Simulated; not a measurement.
# RuLuBa2O6, r2SCAN +U with spin-orbit coupling: a self-consistent calculation at fixed positions

Program: an electronic-structure code (development build), plane waves with its own PAW datasets. The cell is a known structure type with other elements put in, at an estimated volume. It was generated, and needn't be a real material.

## Input

Lengths are in Å, energies in eV and positions fractional. Keys for the starting density, mixing and convergence are left out.

```yaml
crystal:
  lattice:
    - [0.0, 4.17789313, 4.17789313]
    - [4.17789313, 0.0, 4.17789313]
    - [4.17789313, 4.17789313, 0.0]
  atoms:
    - { symbol: Ru, position: [0.0, 0.0, 0.0] }
    - { symbol: Lu, position: [0.5, 0.5, 0.5] }
    - { symbol: Ba, position: [0.25, 0.25, 0.25] }
    - { symbol: Ba, position: [0.75, 0.75, 0.75] }
    - { symbol: O, position: [0.763290603, 0.236709397, 0.236709397] }
    - { symbol: O, position: [0.236709397, 0.763290603, 0.763290603] }
    - { symbol: O, position: [0.236709397, 0.763290603, 0.236709397] }
    - { symbol: O, position: [0.763290603, 0.236709397, 0.763290603] }
    - { symbol: O, position: [0.236709397, 0.236709397, 0.763290603] }
    - { symbol: O, position: [0.763290603, 0.763290603, 0.236709397] }
kpoints:
  mp_grid: { grid: [4, 4, 4], shift: [0.0, 0.0, 0.0] }
magnetization:
  noncollinear: true
  spin_orbit: true
scf:
  occupations: { method: fermi_dirac }
hamiltonian:
  pseudopotentials: { kind: paw_fr }
  xc: r2scan
  hubbard:
    projectors: all-electron-ortho-atomic
    sites: [{ species: Ru, l: d, u_eff: 2.89 }]
basis:
  ecutwfc: 500
```

## Result

- Free energy: -35924.7209 eV per cell, -3592.4721 eV per atom (its zero depends on the PAW datasets)
- Energy extrapolated to zero smearing: -35924.6403 eV per cell
- Valence electrons: 97
- k-points at the start of the run: 8
- Spin: spinor wavefunctions, with every site's spin moment under 0.01 μB

Electrons near each atom are the smooth valence density's integral over a sphere (radii in Å: Ru 1.40, Lu 1.40, Ba 1.40, O 0.95). The spheres may overlap, only waves up to 11 Å⁻¹ are summed, and the values aren't ionic charges.

| Atom | Electrons |
|---|---|
| Ru 1 | 15.69 |
| Lu 2 | 23.19 |
| Ba 3 | 7.34 |
| Ba 4 | 7.34 |
| O 5 | 5.70 |
| O 6 | 5.70 |
| O 7 | 5.70 |
| O 8 | 5.70 |
| O 9 | 5.70 |
| O 10 | 5.70 |

Eigenvalues of the Hubbard occupation matrices (spin and orbital together):

- Ru 1 4d: 0.44 0.44 0.44 0.44 0.44 0.44 0.87 0.87 0.87 0.87

Long-wave Fourier components of the smooth valence density, as its integral over the cell times exp(-iG·r), in electrons:

| h k l | d, Å | Re | Im |
|---|---|---|---|
| 0 0 1 | 4.824 | -5.63 | 0.00 |
| 0 1 0 | 4.824 | -5.63 | 0.00 |
| 1 0 0 | 4.824 | -5.63 | 0.00 |
| 1 1 1 | 4.824 | -5.63 | 0.00 |
| 0 1 1 | 4.178 | 31.6 | 0.00 |
| 1 0 1 | 4.178 | 31.6 | 0.00 |
| 1 1 0 | 4.178 | 31.6 | 0.00 |
| 0 1 -1 | 2.954 | 24.2 | 0.00 |
| 1 0 -1 | 2.954 | 24.2 | 0.00 |
| 1 1 2 | 2.954 | 24.2 | 0.00 |
| 1 -1 0 | 2.954 | 24.2 | 0.00 |
| 1 2 1 | 2.954 | 24.2 | 0.00 |
| 2 1 1 | 2.954 | 24.2 | 0.00 |
| 0 1 2 | 2.519 | -8.15 | 0.00 |

A later search on this cell and these settings reached a state 122 meV per atom lower, so the state above isn't the ground state.
